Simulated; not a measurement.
# P2Se4Sn2, LC-ωPBE: a self-consistent calculation at fixed positions

Program: an electronic-structure code (development build), plane waves with its own PAW datasets. The cell is a known structure type with other elements put in, at an estimated volume. It was generated, and needn't be a real material.

## Input

Lengths are in Å, energies in eV and positions fractional. Keys for the starting density, mixing and convergence are left out.

```yaml
crystal:
  lattice:
    - [1.698317, 2.941569, 0.0]
    - [-1.698317, 2.941569, 0.0]
    - [0.0, 0.0, 17.920384]
  atoms:
    - { symbol: P, position: [0.3333, 0.3334, 0.25] }
    - { symbol: P, position: [0.6666, 0.6667, 0.75] }
    - { symbol: Se, position: [0.0, 0.0, 0.16] }
    - { symbol: Se, position: [0.0, 0.0, 0.66] }
    - { symbol: Se, position: [0.0, 0.0, 0.34] }
    - { symbol: Se, position: [0.0, 0.0, 0.84] }
    - { symbol: Sn, position: [0.0, 0.0, 0.0] }
    - { symbol: Sn, position: [0.0, 0.0, 0.5] }
kpoints:
  mp_grid: { grid: [4, 4, 1], shift: [0, 0, 0] }
magnetization:
  spin_polarized: false
scf:
  occupations: { method: fermi_dirac, width: 0.0174 }
hamiltonian:
  pseudopotentials: { kind: paw }
  xc: lc_wpbe
basis:
  ecutwfc: 420
```

## Result

The hybrid ran on the mesh above. Its free energy and density were then corrected to a 6×6×1 mesh, by adding the change that a PBE run showed between the two meshes.

- Free energy: -35431.1750 eV per cell, -4428.8969 eV per atom (its zero depends on the PAW datasets)
- Valence electrons: 102
- k-points at the start of the run: 7
- Spin: not polarised

Electrons near each atom are the smooth valence density's integral over a sphere (radii in Å: P 1.39, Se 1.40, Sn 1.40). The spheres may overlap, only waves up to 11 Å⁻¹ are summed, and the values aren't ionic charges.

| Atom | Electrons |
|---|---|
| P 1 | 4.40 |
| P 2 | 4.40 |
| Se 3 | 15.07 |
| Se 4 | 15.07 |
| Se 5 | 15.07 |
| Se 6 | 15.07 |
| Sn 7 | 12.00 |
| Sn 8 | 12.00 |

Long-wave Fourier components of the smooth valence density, as its integral over the cell times exp(-iG·r), in electrons:

| h k l | d, Å | Re | Im |
|---|---|---|---|
| 0 0 2 | 8.960 | -8.76 | 0.00 |
| 0 0 4 | 4.480 | -6.70 | 0.00 |
| 0 0 6 | 2.987 | 55.2 | 0.00 |
| 0 1 0 | 2.942 | 57.2 | 0.00 |
| 1 0 0 | 2.942 | 57.2 | 0.00 |
| 1 1 0 | 2.942 | 57.1 | 0.00 |
| 0 1 1 | 2.903 | -2.70 | 0.00 |
| 0 1 -1 | 2.903 | 2.70 | 0.00 |
| 1 0 1 | 2.903 | -2.70 | 0.00 |
| 1 0 -1 | 2.903 | 2.70 | 0.00 |
| 1 1 1 | 2.903 | 2.67 | 0.00 |
| 1 1 -1 | 2.903 | -2.67 | 0.00 |
| 0 1 2 | 2.795 | -1.13 | 0.00 |
| 0 1 -2 | 2.795 | -1.13 | 0.00 |

This state isn't known to be the ground state.
